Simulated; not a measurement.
# Ti, r2SCAN: a self-consistent calculation at fixed positions

Program: an electronic-structure code (development build), plane waves with its own PAW datasets. The system is an isolated atom, molecule or cluster in a periodic box.

## Input

Lengths are in Å, energies in eV and positions fractional. Keys for the starting density, mixing and convergence are left out.

```yaml
crystal:
  lattice:
    - [10.921319, 0.0, 0.0]
    - [0.0, 10.152084, 0.0]
    - [0.0, 0.0, 10.253265]
  atoms:
    - { symbol: Ti, position: [0.011497, 0.941117, 0.039888] }
kpoints:
  mp_grid: { grid: [1, 1, 1], shift: [0.0, 0.0, 0.0] }
magnetization:
  spin_polarized: false
scf:
  occupations: { method: fermi_dirac }
  lower_state_search: "off"
hamiltonian:
  pseudopotentials: { kind: paw }
  xc: r2scan
basis:
  ecutwfc: 500
```

## Result

- Free energy: -2497.5953 eV per cell, -2497.5953 eV per atom (its zero depends on the PAW datasets)
- Energy extrapolated to zero smearing: -2497.3370 eV per cell
- Valence electrons: 12
- k-points at the start of the run: 1
- Spin: not polarised

Electrons near each atom are the smooth valence density's integral over a sphere (radii in Å: Ti 1.40). The spheres may overlap, only waves up to 11 Å⁻¹ are summed, and the values aren't ionic charges.

| Atom | Electrons |
|---|---|
| Ti 1 | 10.25 |

Long-wave Fourier components of the smooth valence density, as its integral over the cell times exp(-iG·r), in electrons:

| h k l | d, Å | Re | Im |
|---|---|---|---|
| 1 0 0 | 10.921 | 11.3 | -0.82 |
| 0 0 1 | 10.253 | 10.9 | -2.79 |
| 0 1 0 | 10.152 | 10.5 | 4.06 |
| 1 0 1 | 7.475 | 10.1 | -3.39 |
| 1 0 -1 | 7.475 | 10.5 | 1.90 |
| 1 1 0 | 7.436 | 10.2 | 3.13 |
| 1 -1 0 | 7.436 | 9.64 | -4.57 |
| 0 1 1 | 7.214 | 10.5 | 1.26 |
| 0 1 -1 | 7.214 | 8.62 | 6.16 |
| 1 1 1 | 6.019 | 10.1 | 0.48 |
| 1 1 -1 | 6.019 | 8.63 | 5.27 |
| 1 -1 1 | 6.019 | 7.78 | -6.46 |
| 1 -1 -1 | 6.019 | 9.92 | -1.92 |
| 2 0 0 | 5.461 | 9.70 | -1.41 |

A later search on this cell and these settings reached a state 202 meV per atom lower, so the state above isn't the ground state.
